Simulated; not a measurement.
# Cu2Se4Ga2, a composed functional +U: a self-consistent calculation at fixed positions

Program: an electronic-structure code (development build), plane waves with its own PAW datasets. The cell is a crystal's, with a point defect. It was generated, and needn't be a real material.

## Input

Lengths are in Å, energies in eV and positions fractional. Keys for the starting density, mixing and convergence are left out.

```yaml
crystal:
  lattice:
    - [-0.119132, 0.099141, 5.896208]
    - [3.622189, -3.801183, 2.811144]
    - [3.662786, 3.722647, -2.960648]
  atoms:
    - { symbol: Cu, position: [0.243317, 0.999223, 0.974391] }
    - { symbol: Cu, position: [0.72999, 0.969088, 0.952998] }
    - { symbol: Se, position: [0.713663, 0.526075, 0.506369] }
    - { symbol: Ga, position: [0.264623, 0.465188, 0.507259] }
    - { symbol: Se, position: [0.70969, 0.472773, 0.838216] }
    - { symbol: Se, position: [0.161891, 0.202144, 0.516225] }
    - { symbol: Ga, position: [0.355876, 0.479305, 0.180707] }
    - { symbol: Se, position: [0.837736, 0.784371, 0.488054] }
kpoints:
  mp_grid: { grid: [4, 4, 4], shift: [0.5, 0.0, 0.0] }
magnetization:
  spin_polarized: false
scf:
  occupations: { method: fermi_dirac }
  lower_state_search: "off"
hamiltonian:
  pseudopotentials: { kind: paw }
  xc: { exchange: r2scan, correlation: pbe }
  hubbard:
    projectors: all-electron-ortho-atomic
    sites: [{ species: Cu, l: d, u_eff: 3.6 }]
total_charge: -1
basis:
  ecutwfc: 500
```

## Result

- Free energy: -42731.5255 eV per cell, -5341.4407 eV per atom (its zero depends on the PAW datasets)
- Energy extrapolated to zero smearing: -42731.4784 eV per cell
- Valence electrons: 129
- k-points at the start of the run: 32
- Spin: not polarised

Electrons near each atom are the smooth valence density's integral over a sphere (radii in Å: Cu 1.40, Se 1.40, Ga 1.40). The spheres may overlap, only waves up to 11 Å⁻¹ are summed, and the values aren't ionic charges.

| Atom | Electrons |
|---|---|
| Cu 1 | 18.06 |
| Cu 2 | 18.09 |
| Se 3 | 16.23 |
| Ga 4 | 13.17 |
| Se 5 | 15.41 |
| Se 6 | 15.67 |
| Ga 7 | 12.41 |
| Se 8 | 15.60 |

Eigenvalues of the Hubbard occupation matrices (for one spin):

- Cu 1 3d: 0.99 0.99 0.99 1.00 1.00
- Cu 2 3d: 0.99 0.99 0.99 0.99 1.00

Long-wave Fourier components of the smooth valence density, as its integral over the cell times exp(-iG·r), in electrons:

| h k l | d, Å | Re | Im |
|---|---|---|---|
| 0 1 0 | 5.317 | -8.24 | -0.39 |
| 0 0 1 | 5.211 | -7.03 | 10.6 |
| 1 0 0 | 4.735 | -1.53 | 6.15 |
| 1 0 -1 | 4.672 | 3.10 | -2.29 |
| 1 1 -1 | 4.588 | 1.18 | 1.53 |
| 1 1 0 | 4.492 | -12.3 | -6.75 |
| 0 1 -1 | 3.809 | 33.9 | -3.85 |
| 0 1 1 | 3.640 | 37.1 | 6.52 |
| 1 -1 0 | 3.010 | 36.8 | -6.61 |
| 1 -1 -1 | 2.950 | -35.2 | 2.79 |
| 2 1 -1 | 2.945 | -7.16 | -8.33 |
| 1 0 1 | 2.923 | -28.3 | 2.87 |
| 1 1 -2 | 2.898 | -31.6 | -3.76 |
| 1 2 -1 | 2.888 | 21.1 | 2.48 |

This state isn't known to be the ground state.
